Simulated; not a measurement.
# LuB2Ru3, r2SCAN: a self-consistent calculation at fixed positions

Program: an electronic-structure code (development build), plane waves with its own PAW datasets. The cell is a known structure type with other elements put in, at an estimated volume. It was generated, and needn't be a real material.

## Input

Lengths are in Å, energies in eV and positions fractional. Keys for the starting density, mixing and convergence are left out.

```yaml
crystal:
  lattice:
    - [5.146782, 0.0, 0.0]
    - [-2.573391, 4.457244, 0.0]
    - [0.0, 0.0, 3.149926]
  atoms:
    - { symbol: Lu, position: [0.0, 0.0, 0.0] }
    - { symbol: B, position: [0.3333, 0.6667, 0.0] }
    - { symbol: B, position: [0.6666, 0.3333, 0.0] }
    - { symbol: Ru, position: [0.5, 0.0, 0.5] }
    - { symbol: Ru, position: [0.5, 0.5, 0.5] }
    - { symbol: Ru, position: [0.0, 0.5, 0.5] }
kpoints:
  mp_grid: { grid: [4, 4, 6], shift: [0.0, 0.0, 0.0] }
magnetization:
  spin_polarized: false
scf:
  occupations: { method: fermi_dirac }
  lower_state_search: "off"
hamiltonian:
  pseudopotentials: { kind: paw }
  xc: r2scan
basis:
  ecutwfc: 500
```

## Result

- Free energy: -32731.2533 eV per cell, -5455.2089 eV per atom (its zero depends on the PAW datasets)
- Energy extrapolated to zero smearing: -32731.1733 eV per cell
- Valence electrons: 79
- k-points at the start of the run: 28
- Spin: not polarised

Electrons near each atom are the smooth valence density's integral over a sphere (radii in Å: Lu 1.40, B 1.15, Ru 1.40). The spheres may overlap, only waves up to 11 Å⁻¹ are summed, and the values aren't ionic charges.

| Atom | Electrons |
|---|---|
| Lu 1 | 23.03 |
| B 2 | 3.29 |
| B 3 | 3.29 |
| Ru 4 | 15.83 |
| Ru 5 | 15.83 |
| Ru 6 | 15.83 |

Long-wave Fourier components of the smooth valence density, as its integral over the cell times exp(-iG·r), in electrons:

| h k l | d, Å | Re | Im |
|---|---|---|---|
| 0 1 0 | 4.457 | 5.95 | 0.00 |
| 1 0 0 | 4.457 | 5.95 | 0.00 |
| 1 -1 0 | 4.457 | 5.95 | 0.00 |
| 0 0 1 | 3.150 | -9.64 | 0.00 |
| 1 1 0 | 2.573 | 9.24 | 0.00 |
| 1 -2 0 | 2.573 | 9.24 | 0.00 |
| 2 -1 0 | 2.573 | 9.24 | 0.00 |
| 0 1 1 | 2.572 | 22.7 | 0.00 |
| 0 1 -1 | 2.572 | 22.7 | 0.00 |
| 1 0 1 | 2.572 | 22.7 | 0.00 |
| 1 0 -1 | 2.572 | 22.7 | 0.00 |
| 1 -1 1 | 2.572 | 22.7 | 0.00 |
| 1 -1 -1 | 2.572 | 22.7 | 0.00 |
| 0 2 0 | 2.229 | 33.5 | 0.00 |

This state isn't known to be the ground state.
